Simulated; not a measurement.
# Pt2Br8, a composed functional: a self-consistent calculation at fixed positions

Program: an electronic-structure code (development build), plane waves with its own PAW datasets. The cell is a known structure type with other elements put in, at an estimated volume. It was generated, and needn't be a real material.

## Input

Lengths are in Å, energies in eV and positions fractional. Keys for the starting density, mixing and convergence are left out.

```yaml
crystal:
  lattice:
    - [0.0, 6.357547, 3.911494]
    - [0.0, -6.357547, 3.911494]
    - [6.567092, 0.0, -3.911494]
  atoms:
    - { symbol: Pt, position: [0.0, 0.0, 0.0] }
    - { symbol: Pt, position: [0.75, 0.25, 0.5] }
    - { symbol: Br, position: [0.2787, 0.0055, 0.3182] }
    - { symbol: Br, position: [0.6873, 0.9605, 0.6818] }
    - { symbol: Br, position: [0.7105, 0.9373, 0.1818] }
    - { symbol: Br, position: [0.7555, 0.5287, 0.8182] }
    - { symbol: Br, position: [0.7701, 0.4919, 0.326] }
    - { symbol: Br, position: [0.1659, 0.4441, 0.674] }
    - { symbol: Br, position: [0.1941, 0.4159, 0.174] }
    - { symbol: Br, position: [0.2419, 0.0201, 0.826] }
kpoints:
  mp_grid: { grid: [3, 3, 3], shift: [0.5, 0.5, 0.5] }
magnetization:
  spin_polarized: false
scf:
  occupations: { method: fermi_dirac }
  lower_state_search: "off"
hamiltonian:
  pseudopotentials: { kind: paw }
  xc: { exchange: r2scan, correlation: pbesol }
basis:
  ecutwfc: 500
```

## Result

- Free energy: -47494.2492 eV per cell, -4749.4249 eV per atom (its zero depends on the PAW datasets)
- Energy extrapolated to zero smearing: -47494.1508 eV per cell
- Valence electrons: 92
- k-points at the start of the run: 8
- Spin: not polarised

Electrons near each atom are the smooth valence density's integral over a sphere (radii in Å: Pt 1.40, Br 1.40). The spheres may overlap, only waves up to 11 Å⁻¹ are summed, and the values aren't ionic charges.

| Atom | Electrons |
|---|---|
| Pt 1 | 16.59 |
| Pt 2 | 16.59 |
| Br 3 | 5.95 |
| Br 4 | 5.95 |
| Br 5 | 5.95 |
| Br 6 | 5.95 |
| Br 7 | 5.99 |
| Br 8 | 5.99 |
| Br 9 | 5.99 |
| Br 10 | 5.99 |

Long-wave Fourier components of the smooth valence density, as its integral over the cell times exp(-iG·r), in electrons:

| h k l | d, Å | Re | Im |
|---|---|---|---|
| 0 1 0 | 5.942 | 15.8 | -17.0 |
| 0 1 -1 | 5.942 | 17.0 | 15.8 |
| 1 0 0 | 5.942 | 17.0 | 15.8 |
| 1 0 -1 | 5.942 | 15.8 | -17.0 |
| 1 -1 -1 | 4.568 | 30.4 | 0.00 |
| 1 -1 1 | 4.568 | 30.4 | 0.00 |
| 0 1 1 | 3.659 | 12.3 | 12.3 |
| 0 1 -2 | 3.659 | 12.3 | -12.3 |
| 1 0 1 | 3.659 | 12.3 | -12.3 |
| 1 0 -2 | 3.659 | 12.3 | 12.3 |
| 1 -2 0 | 3.585 | 11.9 | -11.9 |
| 1 -2 1 | 3.585 | 11.9 | 11.9 |
| 2 -1 -1 | 3.585 | 11.9 | 11.9 |
| 2 -1 0 | 3.585 | 11.9 | -11.9 |

This state isn't known to be the ground state.
